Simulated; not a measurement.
# PtSe2, a composed functional: a self-consistent calculation at fixed positions

Program: an electronic-structure code (development build), plane waves with its own PAW datasets. The cell matches entry 9009117 of the Crystallography Open Database, at 0.973 times its volume per atom.

## Input

Lengths are in Å, energies in eV and positions fractional. Keys for the starting density, mixing and convergence are left out.

```yaml
crystal:
  lattice:
    - [3.689846, 0.0, 0.0]
    - [-1.844923, 3.195502, 0.0]
    - [0.0, 0.0, 5.015575]
  atoms:
    - { symbol: Pt, position: [0.0, 0.0, 0.0] }
    - { symbol: Se, position: [0.33333, 0.66667, 0.25] }
    - { symbol: Se, position: [0.66667, 0.33333, 0.75] }
kpoints:
  mp_grid: { grid: [6, 6, 4], shift: [0.0, 0.0, 0.0] }
magnetization:
  spin_polarized: false
scf:
  occupations: { method: gaussian, width: 0.1138 }
  lower_state_search: "off"
hamiltonian:
  pseudopotentials: { kind: paw }
  xc: { exchange: { b88: 0.21, slater: 0.79 }, correlation: pbe }
basis:
  ecutwfc: 420
```

## Result

- Free energy: -22988.2468 eV per cell, -7662.7489 eV per atom (its zero depends on the PAW datasets)
- Energy extrapolated to zero smearing: -22988.2433 eV per cell
- Valence electrons: 50
- k-points at the start of the run: 24
- Spin: not polarised

Electrons near each atom are the smooth valence density's integral over a sphere (radii in Å: Pt 1.40, Se 1.40). The spheres may overlap, only waves up to 11 Å⁻¹ are summed, and the values aren't ionic charges.

| Atom | Electrons |
|---|---|
| Pt 1 | 17.29 |
| Se 2 | 15.11 |
| Se 3 | 15.11 |

Long-wave Fourier components of the smooth valence density, as its integral over the cell times exp(-iG·r), in electrons:

| h k l | d, Å | Re | Im |
|---|---|---|---|
| 0 0 1 | 5.016 | 14.8 | 0.00 |
| 0 1 0 | 3.196 | 0.17 | 0.00 |
| 1 0 0 | 3.196 | 0.17 | 0.00 |
| 1 -1 0 | 3.196 | 0.17 | 0.00 |
| 0 1 1 | 2.695 | 27.1 | 0.00 |
| 0 1 -1 | 2.695 | -7.74 | 0.00 |
| 1 0 1 | 2.695 | -7.74 | 0.00 |
| 1 0 -1 | 2.695 | 27.1 | 0.00 |
| 1 -1 1 | 2.695 | 27.1 | 0.00 |
| 1 -1 -1 | 2.695 | -7.74 | 0.00 |
| 0 0 2 | 2.508 | -10.1 | 0.00 |
| 0 1 2 | 1.973 | 13.8 | 0.00 |
| 0 1 -2 | 1.973 | 13.9 | 0.00 |
| 1 0 2 | 1.973 | 13.9 | 0.00 |

This state isn't known to be the ground state.
